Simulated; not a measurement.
# Cr2F6, PBE +U: a self-consistent calculation at fixed positions

Program: an electronic-structure code (development build), plane waves with its own PAW datasets. The cell matches entry 2102652 of the Crystallography Open Database, at 0.970 times its volume per atom.

## Input

Lengths are in Å, energies in eV and positions fractional. Keys for the starting density, mixing and convergence are left out.

```yaml
crystal:
  lattice:
    - [2.46778131, 1.42477339, 4.35991031]
    - [-2.46778131, 1.42477339, 4.35991031]
    - [0.0, -2.84954678, 4.35991031]
  atoms:
    - { symbol: Cr, position: [0.0, 0.0, 0.0] }
    - { symbol: Cr, position: [0.5, 0.5, 0.5] }
    - { symbol: F, position: [0.8653, 0.6347, 0.25] }
    - { symbol: F, position: [0.25, 0.8653, 0.6347] }
    - { symbol: F, position: [0.6347, 0.25, 0.8653] }
    - { symbol: F, position: [0.1347, 0.3653, 0.75] }
    - { symbol: F, position: [0.75, 0.1347, 0.3653] }
    - { symbol: F, position: [0.3653, 0.75, 0.1347] }
kpoints:
  mp_grid: { grid: [5, 5, 5], shift: [0.0, 0.0, 0.0] }
magnetization:
  spin_polarized: true
scf:
  occupations: { method: fermi_dirac, width: 0.1193 }
hamiltonian:
  pseudopotentials: { kind: paw }
  xc: pbe
  hubbard:
    projectors: all-electron-ortho-atomic
    sites: [{ species: Cr, l: d, u_eff: 6.21 }]
basis:
  ecutwfc: 420
```

## Result

- Free energy: -11603.7767 eV per cell, -1450.4721 eV per atom (its zero depends on the PAW datasets)
- Energy extrapolated to zero smearing: -11603.7767 eV per cell
- Valence electrons: 70
- k-points at the start of the run: 63 (the crystal's symmetry wasn't imposed)
- Spin: collinear
- Total spin moment of the cell: about 0.0 μB

Electrons near each atom are the smooth valence density's integral over a sphere (radii in Å: Cr 1.40, F 0.96). The spheres may overlap, only waves up to 11 Å⁻¹ are summed, and the values aren't ionic charges. The spin moments are the program's own, from other spheres that don't overlap.

| Atom | Electrons | Spin moment, μB |
|---|---|---|
| Cr 1 | 14.46 | -2.38 |
| Cr 2 | 14.46 | 2.38 |
| F 3 | 6.81 | 0.00 |
| F 4 | 6.81 | 0.00 |
| F 5 | 6.81 | 0.00 |
| F 6 | 6.81 | 0.00 |
| F 7 | 6.81 | 0.00 |
| F 8 | 6.81 | 0.00 |

Long-wave Fourier components of the smooth valence density, as its integral over the cell times exp(-iG·r), in electrons:

| h k l | d, Å | Re | Im |
|---|---|---|---|
| 0 1 1 | 3.578 | 25.9 | 0.00 |
| 1 0 1 | 3.578 | 25.9 | 0.00 |
| 1 1 0 | 3.578 | 25.9 | 0.00 |
| 1 2 1 | 2.597 | 11.6 | 0.00 |
| 2 1 1 | 2.597 | 11.6 | 0.00 |
| 1 1 2 | 2.597 | 11.6 | 0.00 |
| 1 -1 0 | 2.468 | 2.67 | 0.00 |
| 0 1 -1 | 2.468 | 2.67 | 0.00 |
| 1 0 -1 | 2.468 | 2.67 | 0.00 |
| 2 2 2 | 2.180 | -11.8 | 0.00 |
| 0 2 1 | 2.148 | -20.0 | 0.00 |
| 2 0 1 | 2.148 | 20.0 | 0.00 |
| 0 1 2 | 2.148 | 20.0 | 0.00 |
| 1 0 2 | 2.148 | -20.0 | 0.00 |

This state isn't known to be the ground state.
